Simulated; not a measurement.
# Ga2Ca4, PBE: a self-consistent calculation at fixed positions

Program: an electronic-structure code (development build), plane waves with its own PAW datasets. The cell is a known structure type with other elements put in, at an estimated volume. It was generated, and needn't be a real material.

## Input

Lengths are in Å, energies in eV and positions fractional. Keys for the starting density, mixing and convergence are left out.

```yaml
crystal:
  lattice:
    - [2.72982, 4.728185, 0.0]
    - [-2.72982, 4.728185, 0.0]
    - [0.0, 0.0, 7.109329]
  atoms:
    - { symbol: Ga, position: [0.3333, 0.3334, 0.276] }
    - { symbol: Ga, position: [0.6666, 0.6667, 0.776] }
    - { symbol: Ca, position: [0.0, 0.0, 0.028] }
    - { symbol: Ca, position: [0.0, 0.0, 0.528] }
    - { symbol: Ca, position: [0.3333, 0.3334, 0.796] }
    - { symbol: Ca, position: [0.6666, 0.6667, 0.296] }
kpoints:
  mp_grid: { grid: [4, 4, 3], shift: [0.0, 0.0, 0.5] }
magnetization:
  spin_polarized: false
scf:
  occupations: { method: fermi_dirac }
  lower_state_search: "off"
hamiltonian:
  pseudopotentials: { kind: paw }
  xc: pbe
basis:
  ecutwfc: 420
```

## Result

- Free energy: -14835.2416 eV per cell, -2472.5403 eV per atom (its zero depends on the PAW datasets)
- Energy extrapolated to zero smearing: -14835.1358 eV per cell
- Valence electrons: 66
- k-points at the start of the run: 17
- Spin: not polarised

Electrons near each atom are the smooth valence density's integral over a sphere (radii in Å: Ga 1.40, Ca 1.40). The spheres may overlap, only waves up to 11 Å⁻¹ are summed, and the values aren't ionic charges.

| Atom | Electrons |
|---|---|
| Ga 1 | 11.83 |
| Ga 2 | 11.83 |
| Ca 3 | 8.38 |
| Ca 4 | 8.38 |
| Ca 5 | 8.42 |
| Ca 6 | 8.42 |

Long-wave Fourier components of the smooth valence density, as its integral over the cell times exp(-iG·r), in electrons:

| h k l | d, Å | Re | Im |
|---|---|---|---|
| 0 1 0 | 4.728 | -3.63 | 0.01 |
| 1 0 0 | 4.728 | -3.63 | -0.01 |
| 1 1 0 | 4.728 | -3.62 | 0.00 |
| 0 1 1 | 3.937 | -6.53 | -0.40 |
| 0 1 -1 | 3.937 | 6.53 | -0.41 |
| 1 0 1 | 3.937 | -6.53 | -0.41 |
| 1 0 -1 | 3.937 | 6.53 | -0.40 |
| 1 1 1 | 3.937 | 6.54 | 0.41 |
| 1 1 -1 | 3.937 | -6.54 | 0.41 |
| 0 0 2 | 3.555 | -17.6 | 8.94 |
| 0 1 2 | 2.841 | 22.7 | -9.38 |
| 0 1 -2 | 2.841 | 22.7 | 9.38 |
| 1 0 2 | 2.841 | 22.7 | -9.38 |
| 1 0 -2 | 2.841 | 22.7 | 9.38 |

This state isn't known to be the ground state.
